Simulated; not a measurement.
# S4Lu4, r2SCAN: a self-consistent calculation at fixed positions

Program: an electronic-structure code (development build), plane waves with its own PAW datasets. The cell is strained, with displaced atoms. It was generated, and needn't be a real material.

## Input

Lengths are in Å, energies in eV and positions fractional. Keys for the starting density, mixing and convergence are left out.

```yaml
crystal:
  lattice:
    - [-2.619819, -0.021817, 2.684564]
    - [2.625434, -5.321285, 2.733813]
    - [2.705857, 5.358073, 2.726967]
  atoms:
    - { symbol: S, position: [0.005893, 0.288487, 0.770386] }
    - { symbol: S, position: [0.984505, 0.77809, 0.23928] }
    - { symbol: S, position: [0.497052, 0.253342, 0.252316] }
    - { symbol: S, position: [0.536739, 0.751482, 0.738613] }
    - { symbol: Lu, position: [0.982402, 0.007427, 0.03982] }
    - { symbol: Lu, position: [0.992563, 0.482072, 0.520632] }
    - { symbol: Lu, position: [0.53864, 0.024415, 0.482337] }
    - { symbol: Lu, position: [0.489988, 0.486334, 0.9892] }
kpoints:
  mp_grid: { grid: [5, 3, 3], shift: [0.0, 0.0, 0.0] }
magnetization:
  spin_polarized: false
scf:
  occupations: { method: tetrahedron }
  lower_state_search: "off"
hamiltonian:
  pseudopotentials: { kind: paw }
  xc: r2scan
basis:
  ecutwfc: 500
```

## Result

- Free energy: -62612.7010 eV per cell, -7826.5876 eV per atom (its zero depends on the PAW datasets)
- Valence electrons: 124
- k-points at the start of the run: 23
- Spin: not polarised

Electrons near each atom are the smooth valence density's integral over a sphere (radii in Å: S 1.32, Lu 1.40). The spheres may overlap, only waves up to 11 Å⁻¹ are summed, and the values aren't ionic charges.

| Atom | Electrons |
|---|---|
| S 1 | 5.77 |
| S 2 | 5.72 |
| S 3 | 5.76 |
| S 4 | 5.55 |
| Lu 5 | 23.22 |
| Lu 6 | 23.15 |
| Lu 7 | 23.11 |
| Lu 8 | 23.12 |

Long-wave Fourier components of the smooth valence density, as the integral over the cell of the density times exp(-iG·r), in electrons:

| h k l | d, Å | Re | Im |
|---|---|---|---|
| 0 0 1 | 6.237 | 0.09 | -3.69 |
| 0 1 0 | 6.179 | -0.42 | -8.92 |
| 0 1 -1 | 5.339 | -0.17 | 16.2 |
| 0 1 1 | 3.815 | -0.87 | -10.1 |
| 1 0 0 | 3.750 | 0.59 | 7.50 |
| 1 1 0 | 3.244 | 0.06 | 8.13 |
| 0 1 -2 | 3.238 | -3.34 | -4.28 |
| 1 0 1 | 3.232 | 0.43 | -5.76 |
| 0 2 -1 | 3.213 | 2.41 | 5.83 |
| 1 0 -1 | 3.195 | -0.80 | -2.97 |
| 1 -1 0 | 3.169 | 0.86 | 5.15 |
| 0 0 2 | 3.119 | 55.8 | -6.71 |
| 0 2 0 | 3.089 | 57.7 | 2.51 |
| 1 1 -1 | 3.086 | 55.1 | 5.06 |

This state isn't known to be the ground state.
